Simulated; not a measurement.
# Cl8Ag2Rh2, PBEsol with spin-orbit coupling: a self-consistent calculation at fixed positions

Program: an electronic-structure code (development build), plane waves with its own PAW datasets. The cell is a known structure type with other elements put in, then strained and with its atoms displaced. It was generated, and needn't be a real material.

## Input

Lengths are in Å, energies in eV and positions fractional. Keys for the starting density, mixing and convergence are left out.

```yaml
crystal:
  lattice:
    - [0.118431, 4.241072, -0.010566]
    - [3.069025, -2.045949, 5.783189]
    - [9.840756, 2.427811, -5.478012]
  atoms:
    - { symbol: Cl, position: [0.32215, 0.125308, 0.158276] }
    - { symbol: Cl, position: [0.832022, 0.373345, 0.362845] }
    - { symbol: Cl, position: [0.700072, 0.859346, 0.859133] }
    - { symbol: Cl, position: [0.192157, 0.634423, 0.637369] }
    - { symbol: Cl, position: [0.25482, 0.307361, 0.910574] }
    - { symbol: Cl, position: [0.30174, 0.174898, 0.592977] }
    - { symbol: Cl, position: [0.782631, 0.658816, 0.087179] }
    - { symbol: Cl, position: [0.683704, 0.840054, 0.417419] }
    - { symbol: Ag, position: [0.719733, 0.241853, 0.74639] }
    - { symbol: Ag, position: [0.272631, 0.75259, 0.248543] }
    - { symbol: Rh, position: [0.02124, 0.005643, 0.998619] }
    - { symbol: Rh, position: [0.524086, 0.526763, 0.498477] }
kpoints:
  mp_grid: { grid: [5, 3, 2], shift: [0.5, 0.5, 0.0] }
magnetization:
  noncollinear: true
  spin_orbit: true
scf:
  occupations: { method: fermi_dirac, width: 0.075 }
hamiltonian:
  pseudopotentials: { kind: paw_fr }
  xc: pbesol
basis:
  ecutwfc: 420
```

## Result

- Free energy: -36218.8657 eV per cell, -3018.2388 eV per atom (its zero depends on the PAW datasets)
- Energy extrapolated to zero smearing: -36218.6925 eV per cell
- Valence electrons: 128
- k-points at the start of the run: 16
- Spin: spinor wavefunctions, with every site's spin moment under 0.01 μB

Electrons near each atom are the smooth valence density's integral over a sphere (radii in Å: Cl 1.28, Ag 1.40, Rh 1.40). The spheres may overlap, only waves up to 11 Å⁻¹ are summed, and the values aren't ionic charges.

| Atom | Electrons |
|---|---|
| Cl 1 | 6.09 |
| Cl 2 | 6.20 |
| Cl 3 | 6.12 |
| Cl 4 | 6.28 |
| Cl 5 | 6.22 |
| Cl 6 | 6.10 |
| Cl 7 | 6.10 |
| Cl 8 | 6.17 |
| Ag 9 | 17.79 |
| Ag 10 | 17.75 |
| Rh 11 | 16.02 |
| Rh 12 | 16.39 |

Long-wave Fourier components of the smooth valence density, as its integral over the cell times exp(-iG·r), in electrons:

| h k l | d, Å | Re | Im |
|---|---|---|---|
| 0 0 1 | 11.196 | -1.07 | -0.02 |
| 0 1 0 | 6.568 | 1.83 | 1.77 |
| 0 1 -1 | 5.702 | -1.39 | -3.21 |
| 0 1 1 | 5.629 | 59.9 | -1.38 |
| 0 0 2 | 5.598 | 0.99 | -0.47 |
| 0 1 -2 | 4.292 | -1.56 | 1.97 |
| 0 1 2 | 4.230 | -1.71 | 3.32 |
| 1 0 1 | 4.027 | 3.99 | -4.21 |
| 1 -1 1 | 3.980 | 6.15 | -1.79 |
| 1 0 0 | 3.962 | -6.95 | -0.22 |
| 1 -1 0 | 3.905 | 4.77 | -2.49 |
| 0 0 3 | 3.732 | -0.34 | 1.28 |
| 1 0 2 | 3.637 | -10.4 | 1.69 |
| 1 -1 2 | 3.612 | 43.2 | 2.31 |

A later search on this cell and these settings reached a state 14 meV per atom lower, so the state above isn't the ground state.
